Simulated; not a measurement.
# NaF11Zr2Pd, revPBE: a self-consistent calculation at fixed positions

Program: an electronic-structure code (development build), plane waves with its own PAW datasets. The cell is strained, with displaced atoms. It was generated, and needn't be a real material.

## Input

Lengths are in Å, energies in eV and positions fractional. Keys for the starting density, mixing and convergence are left out.

```yaml
crystal:
  lattice:
    - [5.867943, -1.792681, 4.797634]
    - [-0.759914, 5.538694, 0.082815]
    - [-2.175182, -1.863868, 4.711791]
  atoms:
    - { symbol: Na, position: [0.986421, 0.013828, 0.02159] }
    - { symbol: F, position: [0.367199, 0.748661, 0.243155] }
    - { symbol: F, position: [0.645862, 0.270945, 0.7887] }
    - { symbol: F, position: [0.459253, 0.459765, 0.47027] }
    - { symbol: F, position: [0.713461, 0.203933, 0.199713] }
    - { symbol: F, position: [0.263634, 0.75939, 0.811337] }
    - { symbol: Zr, position: [0.226142, 0.502495, 0.500616] }
    - { symbol: Zr, position: [0.745277, 0.471286, 0.503079] }
    - { symbol: Pd, position: [0.496933, 0.040933, 0.992693] }
    - { symbol: F, position: [0.999138, 0.327568, 0.332862] }
    - { symbol: F, position: [0.025586, 0.664619, 0.660723] }
    - { symbol: F, position: [0.297733, 0.195513, 0.198741] }
    - { symbol: F, position: [0.692111, 0.787082, 0.794989] }
    - { symbol: F, position: [0.095857, 0.248451, 0.753697] }
    - { symbol: F, position: [0.883066, 0.763173, 0.283758] }
kpoints:
  mp_grid: { grid: [3, 4, 4], shift: [0.5, 0.0, 0.5] }
magnetization:
  spin_polarized: false
scf:
  occupations: { method: fermi_dirac }
  lower_state_search: "off"
hamiltonian:
  pseudopotentials: { kind: paw }
  xc: revpbe
basis:
  ecutwfc: 420
```

## Result

- Free energy: -25764.2723 eV per cell, -1717.6182 eV per atom (its zero depends on the PAW datasets)
- Energy extrapolated to zero smearing: -25764.1730 eV per cell
- Valence electrons: 128
- k-points at the start of the run: 24
- Spin: not polarised

Electrons near each atom are the smooth valence density's integral over a sphere (radii in Å: Na 1.40, F 0.96, Zr 1.40, Pd 1.40). The spheres may overlap, only waves up to 11 Å⁻¹ are summed, and the values aren't ionic charges.

| Atom | Electrons |
|---|---|
| Na 1 | 8.60 |
| F 2 | 6.72 |
| F 3 | 6.86 |
| F 4 | 6.85 |
| F 5 | 6.78 |
| F 6 | 6.77 |
| Zr 7 | 10.92 |
| Zr 8 | 10.16 |
| Pd 9 | 17.56 |
| F 10 | 6.79 |
| F 11 | 6.81 |
| F 12 | 6.78 |
| F 13 | 6.71 |
| F 14 | 6.74 |
| F 15 | 6.71 |

Long-wave Fourier components of the smooth valence density, as its integral over the cell times exp(-iG·r), in electrons:

| h k l | d, Å | Re | Im |
|---|---|---|---|
| 1 0 0 | 7.157 | -4.36 | -1.68 |
| 0 1 0 | 5.200 | -2.01 | -7.08 |
| 0 0 1 | 5.154 | 1.26 | -1.62 |
| 1 -1 0 | 4.850 | -13.2 | -0.81 |
| 1 0 1 | 4.764 | -13.4 | 2.69 |
| 1 -1 1 | 4.345 | -8.11 | -6.55 |
| 0 1 -1 | 4.064 | 53.7 | -1.15 |
| 1 0 -1 | 3.772 | -10.4 | 0.73 |
| 1 1 0 | 3.766 | -3.12 | 6.26 |
| 2 0 0 | 3.578 | 3.46 | -1.25 |
| 2 -1 1 | 3.442 | 2.63 | 3.94 |
| 2 -1 0 | 3.389 | 33.7 | 8.21 |
| 0 1 1 | 3.358 | 34.2 | -6.14 |
| 2 0 1 | 3.342 | 42.1 | -2.00 |

This state isn't known to be the ground state.
